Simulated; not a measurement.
# Sn4Nd4Ni4, a composed functional: a self-consistent calculation at fixed positions

Program: an electronic-structure code (development build), plane waves with its own PAW datasets. The cell is strained, with displaced atoms. It was generated, and needn't be a real material.

## Input

Lengths are in Å, energies in eV and positions fractional. Keys for the starting density, mixing and convergence are left out.

```yaml
crystal:
  lattice:
    - [7.181472, 0.006731, 0.038197]
    - [0.004149, 4.405024, -0.011426]
    - [0.040282, -0.01955, 7.638917]
  atoms:
    - { symbol: Sn, position: [0.31383, 0.280949, 0.390209] }
    - { symbol: Sn, position: [0.226406, 0.74682, 0.881052] }
    - { symbol: Sn, position: [0.757142, 0.295729, 0.080103] }
    - { symbol: Sn, position: [0.665197, 0.789184, 0.629888] }
    - { symbol: Nd, position: [0.02035, 0.257091, 0.666916] }
    - { symbol: Nd, position: [0.509437, 0.752162, 0.240511] }
    - { symbol: Nd, position: [0.499553, 0.318661, 0.777204] }
    - { symbol: Nd, position: [0.00946, 0.789193, 0.310449] }
    - { symbol: Ni, position: [0.212636, 0.220268, 0.076855] }
    - { symbol: Ni, position: [0.287557, 0.785795, 0.601017] }
    - { symbol: Ni, position: [0.69091, 0.262419, 0.391753] }
    - { symbol: Ni, position: [0.816569, 0.739203, 0.940354] }
kpoints:
  mp_grid: { grid: [3, 4, 3], shift: [0.0, 0.5, 0.5] }
magnetization:
  spin_polarized: false
scf:
  occupations: { method: fermi_dirac }
  lower_state_search: "off"
hamiltonian:
  pseudopotentials: { kind: paw }
  xc: { exchange: { rpbe: 0.46, slater: 0.54 }, correlation: lyp }
basis:
  ecutwfc: 420
```

## Result

- Free energy: -75584.6018 eV per cell, -6298.7168 eV per atom (its zero depends on the PAW datasets)
- Energy extrapolated to zero smearing: -75583.4953 eV per cell
- Valence electrons: 184
- k-points at the start of the run: 18
- Spin: not polarised

Electrons near each atom are the smooth valence density's integral over a sphere (radii in Å: Sn 1.40, Nd 1.40, Ni 1.38). The spheres may overlap, only waves up to 11 Å⁻¹ are summed, and the values aren't ionic charges.

| Atom | Electrons |
|---|---|
| Sn 1 | 12.70 |
| Sn 2 | 12.72 |
| Sn 3 | 12.65 |
| Sn 4 | 12.61 |
| Nd 5 | 11.61 |
| Nd 6 | 11.74 |
| Nd 7 | 11.83 |
| Nd 8 | 11.58 |
| Ni 9 | 17.57 |
| Ni 10 | 18.04 |
| Ni 11 | 17.75 |
| Ni 12 | 17.73 |

Long-wave Fourier components of the smooth valence density, as its integral over the cell times exp(-iG·r), in electrons:

| h k l | d, Å | Re | Im |
|---|---|---|---|
| 0 0 1 | 7.638 | -1.83 | 0.47 |
| 1 0 0 | 7.181 | -8.31 | -3.87 |
| 1 0 1 | 5.260 | 21.5 | 5.88 |
| 1 0 -1 | 5.205 | 8.08 | 3.77 |
| 0 1 0 | 4.405 | -0.56 | 0.78 |
| 0 1 -1 | 3.825 | 19.6 | 1.66 |
| 0 0 2 | 3.819 | 7.60 | -0.09 |
| 0 1 1 | 3.807 | -28.1 | 0.31 |
| 1 1 0 | 3.758 | 5.42 | -3.18 |
| 1 -1 0 | 3.752 | 3.31 | -10.5 |
| 2 0 0 | 3.591 | -44.9 | -6.34 |
| 1 0 2 | 3.387 | -5.53 | 1.31 |
| 1 -1 1 | 3.381 | 14.1 | -11.5 |
| 1 1 1 | 3.374 | -16.0 | 0.36 |

This state isn't known to be the ground state.
